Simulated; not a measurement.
# S8Pd8, a composed functional: a self-consistent calculation at fixed positions

Program: an electronic-structure code (development build), plane waves with its own PAW datasets. The cell is a slab in vacuum. It was generated, and needn't be a real material.

## Input

Lengths are in Å, energies in eV and positions fractional. Keys for the starting density, mixing and convergence are left out.

```yaml
crystal:
  lattice:
    - [10.975565, 0.0, 0.0]
    - [0.673459, -3.82389, 0.0]
    - [0.0, 0.0, 22.75966527]
  atoms:
    - { symbol: S, position: [0.237287, 0.371121, 0.37346771] }
    - { symbol: S, position: [0.792556, 0.620112, 0.44091434] }
    - { symbol: S, position: [0.336915, 0.824522, 0.51310961] }
    - { symbol: S, position: [0.889597, 0.02973, 0.58241707] }
    - { symbol: S, position: [0.491946, 0.768553, 0.38727085] }
    - { symbol: S, position: [0.049678, 0.977377, 0.45172555] }
    - { symbol: S, position: [0.593829, 0.207454, 0.52062364] }
    - { symbol: S, position: [0.154437, 0.416718, 0.59206695] }
    - { symbol: Pd, position: [0.871828, 0.049657, 0.3777092] }
    - { symbol: Pd, position: [0.420938, 0.284391, 0.44884728] }
    - { symbol: Pd, position: [0.967623, 0.531868, 0.51785745] }
    - { symbol: Pd, position: [0.51873, 0.742502, 0.5897912] }
    - { symbol: Pd, position: [0.646807, 0.166853, 0.41171351] }
    - { symbol: Pd, position: [0.194948, 0.397464, 0.48510031] }
    - { symbol: Pd, position: [0.747815, 0.617573, 0.55407948] }
    - { symbol: Pd, position: [0.29706, 0.845151, 0.62653229] }
kpoints:
  mp_grid: { grid: [2, 5, 1], shift: [0.5, 0.5, 0.0] }
magnetization:
  spin_polarized: false
scf:
  occupations: { method: fermi_dirac, width: 0.0486 }
  lower_state_search: "off"
hamiltonian:
  pseudopotentials: { kind: paw }
  xc: { exchange: { b88: 0.18, slater: 0.82 }, correlation: vwn5 }
efield:
  axis: 3
  dipole_correction: true
  amplitude: -0.026
basis:
  ecutwfc: 420
```

## Result

- Free energy: -62073.0682 eV per cell, -3879.5668 eV per atom (its zero depends on the PAW datasets)
- Energy extrapolated to zero smearing: -62073.0211 eV per cell
- Valence electrons: 192
- k-points at the start of the run: 5
- Spin: not polarised

Electrons near each atom are the smooth valence density's integral over a sphere (radii in Å: S 1.32, Pd 1.40). The spheres may overlap, only waves up to 11 Å⁻¹ are summed, and the values aren't ionic charges.

| Atom | Electrons |
|---|---|
| S 1 | 4.92 |
| S 2 | 5.20 |
| S 3 | 5.17 |
| S 4 | 5.12 |
| S 5 | 5.11 |
| S 6 | 5.11 |
| S 7 | 5.18 |
| S 8 | 5.09 |
| Pd 9 | 17.11 |
| Pd 10 | 17.37 |
| Pd 11 | 17.34 |
| Pd 12 | 17.14 |
| Pd 13 | 17.28 |
| Pd 14 | 17.36 |
| Pd 15 | 17.27 |
| Pd 16 | 17.06 |

Long-wave Fourier components of the smooth valence density, as its integral over the cell times exp(-iG·r), in electrons:

| h k l | d, Å | Re | Im |
|---|---|---|---|
| 0 0 1 | 22.760 | -166 | -3.45 |
| 0 0 2 | 11.380 | 103 | 4.55 |
| 1 0 0 | 10.809 | -11.8 | 3.09 |
| 1 0 1 | 9.764 | 23.0 | -8.59 |
| 1 0 -1 | 9.764 | -5.38 | 1.82 |
| 1 0 2 | 7.837 | -18.1 | 8.31 |
| 1 0 -2 | 7.837 | 16.4 | -2.64 |
| 0 0 3 | 7.587 | -31.1 | -2.72 |
| 1 0 3 | 6.210 | -4.58 | 2.04 |
| 1 0 -3 | 6.210 | -15.0 | 0.56 |
| 0 0 4 | 5.690 | -18.6 | -0.53 |
| 2 0 0 | 5.405 | -8.77 | 13.8 |
| 2 0 1 | 5.258 | 6.86 | -12.6 |
| 2 0 -1 | 5.258 | 4.07 | -5.83 |

This state isn't known to be the ground state.
